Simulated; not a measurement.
# Hg4Br4Cu4S4, PBE: a self-consistent calculation at fixed positions

Program: an electronic-structure code (development build), plane waves with its own PAW datasets. The cell is a known structure type with other elements put in, then strained and with its atoms displaced. It was generated, and needn't be a real material.

## Input

Lengths are in Å, energies in eV and positions fractional. Keys for the starting density, mixing and convergence are left out.

```yaml
crystal:
  lattice:
    - [9.66825, -0.143028, 0.163291]
    - [-0.069098, 4.733589, -0.054859]
    - [0.159534, -0.110942, 9.129751]
  atoms:
    - { symbol: Hg, position: [0.253266, 0.496965, 0.767592] }
    - { symbol: Hg, position: [0.750692, 0.492426, 0.232377] }
    - { symbol: Br, position: [0.251318, 0.003502, 0.987828] }
    - { symbol: Br, position: [0.751089, 0.000716, 0.014299] }
    - { symbol: Br, position: [0.250355, 0.000976, 0.48438] }
    - { symbol: Br, position: [0.750422, 0.996031, 0.513561] }
    - { symbol: Cu, position: [0.075343, 0.998893, 0.209715] }
    - { symbol: Cu, position: [0.419523, 0.005943, 0.208455] }
    - { symbol: Cu, position: [0.576552, 0.004461, 0.795528] }
    - { symbol: Cu, position: [0.923414, 0.995185, 0.794128] }
    - { symbol: S, position: [0.011581, 0.49335, 0.752918] }
    - { symbol: S, position: [0.494421, 0.492901, 0.754312] }
    - { symbol: S, position: [0.50746, 0.493461, 0.253703] }
    - { symbol: S, position: [0.993831, 0.505873, 0.250702] }
    - { symbol: Hg, position: [0.998809, 0.494392, 0.499819] }
    - { symbol: Hg, position: [0.496848, 0.499197, 0.500895] }
kpoints:
  mp_grid: { grid: [2, 4, 2], shift: [0.5, 0.5, 0.5] }
magnetization:
  spin_polarized: false
scf:
  occupations: { method: fermi_dirac }
  lower_state_search: "off"
hamiltonian:
  pseudopotentials: { kind: paw }
  xc: pbe
basis:
  ecutwfc: 420
```

## Result

- Free energy: -96498.0048 eV per cell, -6031.1253 eV per atom (its zero depends on the PAW datasets)
- Energy extrapolated to zero smearing: -96498.0045 eV per cell
- Valence electrons: 208
- k-points at the start of the run: 8
- Spin: not polarised

Electrons near each atom are the smooth valence density's integral over a sphere (radii in Å: Hg 1.40, Br 1.40, Cu 1.40, S 1.32). The spheres may overlap, only waves up to 11 Å⁻¹ are summed, and the values aren't ionic charges.

| Atom | Electrons |
|---|---|
| Hg 1 | 18.67 |
| Hg 2 | 18.64 |
| Br 3 | 6.08 |
| Br 4 | 6.08 |
| Br 5 | 6.02 |
| Br 6 | 6.02 |
| Cu 7 | 18.13 |
| Cu 8 | 18.10 |
| Cu 9 | 18.09 |
| Cu 10 | 18.13 |
| S 11 | 5.44 |
| S 12 | 5.46 |
| S 13 | 5.48 |
| S 14 | 5.47 |
| Hg 15 | 18.72 |
| Hg 16 | 18.76 |

Long-wave Fourier components of the smooth valence density, as its integral over the cell times exp(-iG·r), in electrons:

| h k l | d, Å | Re | Im |
|---|---|---|---|
| 1 0 0 | 9.661 | -0.04 | -0.62 |
| 0 0 1 | 9.124 | -13.9 | -0.33 |
| 1 0 1 | 6.748 | 4.24 | -0.33 |
| 1 0 -1 | 6.524 | -4.47 | 1.32 |
| 2 0 0 | 4.830 | 35.4 | 2.12 |
| 0 1 0 | 4.731 | 5.25 | -2.64 |
| 0 0 2 | 4.562 | -54.2 | 1.87 |
| 2 0 1 | 4.330 | -24.4 | -0.01 |
| 1 -1 0 | 4.298 | 0.58 | -1.31 |
| 0 1 -1 | 4.240 | 45.4 | 0.59 |
| 2 0 -1 | 4.211 | -24.5 | -1.01 |
| 1 1 0 | 4.202 | 0.45 | 1.40 |
| 1 0 2 | 4.180 | -6.06 | 0.25 |
| 0 1 1 | 4.161 | 43.8 | -0.24 |

This state isn't known to be the ground state.
